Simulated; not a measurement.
# Sr2CO2Br2, r2SCAN: a self-consistent calculation at fixed positions

Program: an electronic-structure code (development build), plane waves with its own PAW datasets. The cell is a known structure type with other elements put in, then strained and with its atoms displaced. It was generated, and needn't be a real material.

## Input

Lengths are in Å, energies in eV and positions fractional. Keys for the starting density, mixing and convergence are left out.

```yaml
crystal:
  lattice:
    - [0.006139, 3.84872, -0.000914]
    - [3.860673, 0.006139, 0.00261]
    - [1.927803, 1.929391, -8.280237]
  atoms:
    - { symbol: Sr, position: [0.415527, 0.407994, 0.211433] }
    - { symbol: Sr, position: [0.627121, 0.647511, 0.767117] }
    - { symbol: C, position: [0.992419, 0.961324, 0.99238] }
    - { symbol: O, position: [0.536917, 0.980694, 0.969847] }
    - { symbol: O, position: [0.011448, 0.471297, 0.001625] }
    - { symbol: Br, position: [0.15447, 0.156311, 0.715134] }
    - { symbol: Br, position: [0.882611, 0.875048, 0.290771] }
kpoints:
  mp_grid: { grid: [5, 5, 2], shift: [0.5, 0.5, 0.5] }
magnetization:
  spin_polarized: false
scf:
  occupations: { method: fermi_dirac, width: 0.0168 }
  lower_state_search: "off"
hamiltonian:
  pseudopotentials: { kind: paw }
  xc: r2scan
basis:
  ecutwfc: 500
```

## Result

- Free energy: -14085.1423 eV per cell, -2012.1632 eV per atom (its zero depends on the PAW datasets)
- Energy extrapolated to zero smearing: -14085.1415 eV per cell
- Valence electrons: 50
- k-points at the start of the run: 25
- Spin: not polarised

Electrons near each atom are the smooth valence density's integral over a sphere (radii in Å: Sr 1.40, C 1.06, O 0.95, Br 1.40). The spheres may overlap, only waves up to 11 Å⁻¹ are summed, and the values aren't ionic charges.

| Atom | Electrons |
|---|---|
| Sr 1 | 8.17 |
| Sr 2 | 8.25 |
| C 3 | 3.24 |
| O 4 | 5.62 |
| O 5 | 5.59 |
| Br 6 | 6.38 |
| Br 7 | 6.33 |

Long-wave Fourier components of the smooth valence density, as its integral over the cell times exp(-iG·r), in electrons:

| h k l | d, Å | Re | Im |
|---|---|---|---|
| 0 0 1 | 8.281 | 15.5 | 1.49 |
| 0 0 2 | 4.141 | -6.65 | 0.77 |
| 0 1 0 | 3.761 | -0.81 | 1.29 |
| 0 1 1 | 3.759 | -2.23 | 1.86 |
| 1 0 1 | 3.749 | -1.56 | -0.10 |
| 1 0 0 | 3.748 | -1.19 | 1.53 |
| 0 1 -1 | 3.166 | 1.70 | -1.61 |
| 0 1 2 | 3.162 | 0.18 | 2.80 |
| 1 0 2 | 3.158 | 1.53 | 0.01 |
| 1 0 -1 | 3.156 | 1.50 | 1.25 |
| 0 0 3 | 2.760 | 8.92 | 1.36 |
| 1 1 1 | 2.730 | 5.98 | -3.26 |
| 1 -1 0 | 2.721 | 6.68 | 2.35 |
| 1 1 0 | 2.593 | -5.96 | 0.22 |

This state isn't known to be the ground state.
